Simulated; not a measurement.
# BiKF6Cs2, a composed functional: a self-consistent calculation at fixed positions

Program: an electronic-structure code (development build), plane waves with its own PAW datasets. The cell is disordered. It was generated, and needn't be a real material.

## Input

Lengths are in Å, energies in eV and positions fractional. Keys for the starting density, mixing and convergence are left out.

```yaml
crystal:
  lattice:
    - [5.765793, 0.264759, -0.069008]
    - [-0.230272, 6.400036, -1.234148]
    - [-0.678614, -1.158795, 6.171319]
  atoms:
    - { symbol: Bi, position: [0.329496, 0.856649, 0.224255] }
    - { symbol: K, position: [0.842496, 0.614404, 0.192973] }
    - { symbol: F, position: [0.378082, 0.45814, 0.067187] }
    - { symbol: F, position: [0.678193, 0.396844, 0.424165] }
    - { symbol: F, position: [0.211009, 0.4942, 0.405244] }
    - { symbol: F, position: [0.174474, 0.039031, 0.993311] }
    - { symbol: F, position: [0.628694, 0.094299, 0.217892] }
    - { symbol: F, position: [0.613394, 0.395033, 0.78543] }
    - { symbol: Cs, position: [0.061769, 0.234209, 0.651713] }
    - { symbol: Cs, position: [0.561867, 0.821577, 0.737808] }
kpoints:
  mp_grid: { grid: [3, 3, 3], shift: [0.0, 0.5, 0.0] }
magnetization:
  spin_polarized: false
scf:
  occupations: { method: fermi_dirac }
  lower_state_search: "off"
hamiltonian:
  pseudopotentials: { kind: paw }
  xc: { exchange: { slater: 0.61, rpw86: 0.39 }, correlation: pbe }
basis:
  ecutwfc: 420
```

## Result

- Free energy: -29570.1962 eV per cell, -2957.0196 eV per atom (its zero depends on the PAW datasets)
- Energy extrapolated to zero smearing: -29570.1271 eV per cell
- Valence electrons: 84
- k-points at the start of the run: 14
- Spin: not polarised

Electrons near each atom are the smooth valence density's integral over a sphere (radii in Å: Bi 1.40, K 1.40, F 0.96, Cs 1.40). The spheres may overlap, only waves up to 11 Å⁻¹ are summed, and the values aren't ionic charges.

| Atom | Electrons |
|---|---|
| Bi 1 | 12.55 |
| K 2 | 7.87 |
| F 3 | 6.53 |
| F 4 | 6.54 |
| F 5 | 6.58 |
| F 6 | 6.59 |
| F 7 | 6.53 |
| F 8 | 6.57 |
| Cs 9 | 6.66 |
| Cs 10 | 6.67 |

Long-wave Fourier components of the smooth valence density, as its integral over the cell times exp(-iG·r), in electrons:

| h k l | d, Å | Re | Im |
|---|---|---|---|
| 0 1 0 | 6.078 | -6.58 | -1.87 |
| 0 0 1 | 5.838 | 4.26 | -16.4 |
| 1 0 0 | 5.721 | -14.5 | -6.27 |
| 0 1 -1 | 5.272 | -1.08 | 5.44 |
| 1 0 -1 | 4.386 | 2.34 | -8.83 |
| 1 -1 0 | 4.245 | -4.98 | -5.25 |
| 1 1 0 | 4.091 | 6.66 | -10.6 |
| 1 1 -1 | 4.058 | -5.48 | -3.23 |
| 1 0 1 | 3.841 | -9.61 | -3.61 |
| 1 -1 1 | 3.719 | 2.47 | 8.52 |
| 0 1 1 | 3.607 | 17.3 | 2.95 |
| 0 2 -1 | 3.215 | 11.6 | 4.57 |
| 1 -1 -1 | 3.204 | 11.0 | -20.7 |
| 0 1 -2 | 3.107 | -10.3 | -1.15 |

This state isn't known to be the ground state.
